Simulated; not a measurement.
# O6Zn2Sn2, PBE: a self-consistent calculation at fixed positions

Program: an electronic-structure code (development build), plane waves with its own PAW datasets. The cell is a known structure type with other elements put in, then strained and with its atoms displaced. It was generated, and needn't be a real material.

## Input

Lengths are in Å, energies in eV and positions fractional. Keys for the starting density, mixing and convergence are left out.

```yaml
crystal:
  lattice:
    - [2.503505, 4.289216, -0.010615]
    - [-2.506592, 4.290998, -0.04045]
    - [0.030153, -2.888848, 4.877573]
  atoms:
    - { symbol: O, position: [0.554703, 0.965052, 0.70999] }
    - { symbol: O, position: [0.184473, 0.572542, 0.711253] }
    - { symbol: O, position: [0.962358, 0.192666, 0.709344] }
    - { symbol: O, position: [0.434584, 0.033877, 0.284938] }
    - { symbol: O, position: [0.825287, 0.432459, 0.298352] }
    - { symbol: O, position: [0.033051, 0.805682, 0.289046] }
    - { symbol: Zn, position: [0.363369, 0.373521, 0.102458] }
    - { symbol: Zn, position: [0.627713, 0.629739, 0.887947] }
    - { symbol: Sn, position: [0.163767, 0.157019, 0.483652] }
    - { symbol: Sn, position: [0.847709, 0.830116, 0.518924] }
kpoints:
  mp_grid: { grid: [4, 4, 4], shift: [0.5, 0.5, 0.5] }
magnetization:
  spin_polarized: false
scf:
  occupations: { method: fermi_dirac }
  lower_state_search: "off"
hamiltonian:
  pseudopotentials: { kind: paw }
  xc: pbe
basis:
  ecutwfc: 420
```

## Result

- Free energy: -22082.2809 eV per cell, -2208.2281 eV per atom (its zero depends on the PAW datasets)
- Energy extrapolated to zero smearing: -22082.2809 eV per cell
- Valence electrons: 88
- k-points at the start of the run: 32
- Spin: not polarised

Electrons near each atom are the smooth valence density's integral over a sphere (radii in Å: O 0.95, Zn 1.40, Sn 1.40). The spheres may overlap, only waves up to 11 Å⁻¹ are summed, and the values aren't ionic charges.

| Atom | Electrons |
|---|---|
| O 1 | 5.95 |
| O 2 | 5.98 |
| O 3 | 5.96 |
| O 4 | 5.91 |
| O 5 | 5.99 |
| O 6 | 5.97 |
| Zn 7 | 11.08 |
| Zn 8 | 11.14 |
| Sn 9 | 14.74 |
| Sn 10 | 14.74 |

Long-wave Fourier components of the smooth valence density, as its integral over the cell times exp(-iG·r), in electrons:

| h k l | d, Å | Re | Im |
|---|---|---|---|
| 0 0 1 | 4.860 | -14.0 | 0.67 |
| 1 0 0 | 4.151 | 3.01 | -1.08 |
| 0 1 0 | 4.130 | 1.48 | 0.75 |
| 1 1 -1 | 4.129 | 1.98 | 0.06 |
| 0 1 -1 | 3.748 | -13.3 | -0.21 |
| 1 0 -1 | 3.713 | -14.1 | 0.34 |
| 1 1 0 | 3.678 | -13.8 | -0.33 |
| 1 1 -2 | 2.794 | -23.5 | 0.45 |
| 1 0 1 | 2.793 | -24.2 | -1.05 |
| 0 1 1 | 2.766 | -23.2 | -0.54 |
| 1 -1 0 | 2.505 | 17.2 | -0.57 |
| 1 2 -1 | 2.484 | 19.2 | 0.51 |
| 2 1 -1 | 2.483 | 17.8 | -0.65 |
| 0 1 -2 | 2.437 | 10.4 | 0.06 |

This state isn't known to be the ground state.
